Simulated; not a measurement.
# Al18N17, PBE: a self-consistent calculation at fixed positions

Program: an electronic-structure code (development build), plane waves with its own PAW datasets. The cell is a crystal's, with a point defect. It was generated, and needn't be a real material.

## Input

Lengths are in Å, energies in eV and positions fractional. Keys for the starting density, mixing and convergence are left out.

```yaml
crystal:
  lattice:
    - [9.43609954, 0.0, 0.0]
    - [-4.71804977, 8.17190192, 0.0]
    - [0.0, 0.0, 5.07976692]
  atoms:
    - { symbol: Al, position: [0.111111111, 0.888888889, 0.0] }
    - { symbol: Al, position: [0.111111111, 0.222222222, 0.0] }
    - { symbol: Al, position: [0.118975383, 0.559487692, 0.004282096], spin: 0.25 }
    - { symbol: Al, position: [0.444444444, 0.888888889, 0.0] }
    - { symbol: Al, position: [0.444444444, 0.222222222, 0.0] }
    - { symbol: Al, position: [0.444444444, 0.555555556, 0.0] }
    - { symbol: Al, position: [0.777777778, 0.888888889, 0.0] }
    - { symbol: Al, position: [0.773845642, 0.21435795, 0.004282096], spin: 0.25 }
    - { symbol: Al, position: [0.773845642, 0.559487692, 0.004282096], spin: 0.25 }
    - { symbol: Al, position: [0.222222222, 0.777777778, 0.5] }
    - { symbol: Al, position: [0.222222222, 0.111111111, 0.5] }
    - { symbol: Al, position: [0.222222222, 0.444444444, 0.5] }
    - { symbol: Al, position: [0.555555556, 0.777777778, 0.5] }
    - { symbol: Al, position: [0.555555556, 0.111111111, 0.5] }
    - { symbol: Al, position: [0.555555556, 0.444444444, 0.5] }
    - { symbol: Al, position: [0.888888889, 0.777777778, 0.5] }
    - { symbol: Al, position: [0.888888889, 0.111111111, 0.5] }
    - { symbol: Al, position: [0.888888889, 0.444444444, 0.486643587], spin: 0.25 }
    - { symbol: "N", position: [0.111111111, 0.888888889, 0.379] }
    - { symbol: "N", position: [0.111111111, 0.222222222, 0.379] }
    - { symbol: "N", position: [0.111111111, 0.555555556, 0.379] }
    - { symbol: "N", position: [0.444444444, 0.888888889, 0.379] }
    - { symbol: "N", position: [0.444444444, 0.222222222, 0.379] }
    - { symbol: "N", position: [0.444444444, 0.555555556, 0.379] }
    - { symbol: "N", position: [0.777777778, 0.888888889, 0.379] }
    - { symbol: "N", position: [0.777777778, 0.222222222, 0.379] }
    - { symbol: "N", position: [0.777777778, 0.555555556, 0.379] }
    - { symbol: "N", position: [0.222222222, 0.777777778, 0.879] }
    - { symbol: "N", position: [0.222222222, 0.111111111, 0.879] }
    - { symbol: "N", position: [0.222222222, 0.444444444, 0.879] }
    - { symbol: "N", position: [0.555555556, 0.777777778, 0.879] }
    - { symbol: "N", position: [0.555555556, 0.111111111, 0.879] }
    - { symbol: "N", position: [0.555555556, 0.444444444, 0.879] }
    - { symbol: "N", position: [0.888888889, 0.777777778, 0.879] }
    - { symbol: "N", position: [0.888888889, 0.111111111, 0.879] }
kpoints:
  mp_grid: { grid: [3, 3, 4], shift: [0.0, 0.0, 0.0] }
magnetization:
  spin_polarized: true
scf:
  occupations: { method: fermi_dirac }
hamiltonian:
  pseudopotentials: { kind: paw }
  xc: pbe
basis:
  ecutwfc: 420
```

## Result

- Free energy: -16246.4755 eV per cell, -464.1850 eV per atom (its zero depends on the PAW datasets)
- Energy extrapolated to zero smearing: -16246.3707 eV per cell
- Valence electrons: 139
- k-points at the start of the run: 10
- Spin: collinear, with every site's spin moment under 0.01 μB

Electrons near each atom are the smooth valence density's integral over a sphere (radii in Å: Al 1.40, N 1.02). The spheres may overlap, only waves up to 11 Å⁻¹ are summed, and the values aren't ionic charges.

| Atom | Electrons |
|---|---|
| Al 1 | 3.23 |
| Al 2 | 3.23 |
| Al 3 | 2.97 |
| Al 4 | 3.25 |
| Al 5 | 3.23 |
| Al 6 | 3.25 |
| Al 7 | 3.25 |
| Al 8 | 2.96 |
| Al 9 | 2.96 |
| Al 10 | 3.24 |
| Al 11 | 3.24 |
| Al 12 | 3.24 |
| Al 13 | 3.24 |
| Al 14 | 3.24 |
| Al 15 | 3.24 |
| Al 16 | 3.24 |
| Al 17 | 3.24 |
| Al 18 | 2.97 |
| N 19 | 5.13 |
| N 20 | 5.13 |
| N 21 | 5.13 |
| N 22 | 5.13 |
| N 23 | 5.13 |
| N 24 | 5.13 |
| N 25 | 5.13 |
| N 26 | 5.13 |
| N 27 | 5.13 |
| N 28 | 5.13 |
| N 29 | 5.13 |
| N 30 | 5.13 |
| N 31 | 5.13 |
| N 32 | 5.13 |
| N 33 | 5.13 |
| N 34 | 5.13 |
| N 35 | 5.13 |

Long-wave Fourier components of the smooth valence density, as its integral over the cell times exp(-iG·r), in electrons:

| h k l | d, Å | Re | Im |
|---|---|---|---|
| 0 1 0 | 8.172 | 4.62 | 1.75 |
| 1 0 0 | 8.172 | -3.83 | -3.13 |
| 1 -1 0 | 8.172 | 4.62 | 1.75 |
| 0 0 1 | 5.080 | -3.19 | -3.31 |
| 1 1 0 | 4.718 | 2.24 | 3.88 |
| 1 -2 0 | 4.718 | -4.48 | 0.00 |
| 2 -1 0 | 4.718 | 2.24 | 3.88 |
| 0 1 1 | 4.314 | 1.89 | 3.97 |
| 0 1 -1 | 4.314 | 3.97 | -1.77 |
| 1 0 1 | 4.314 | -0.46 | -4.32 |
| 1 0 -1 | 4.314 | -4.38 | 0.35 |
| 1 -1 1 | 4.314 | 1.89 | 3.97 |
| 1 -1 -1 | 4.314 | 3.97 | -1.77 |
| 0 2 0 | 4.086 | -3.20 | -2.80 |

This state isn't known to be the ground state.
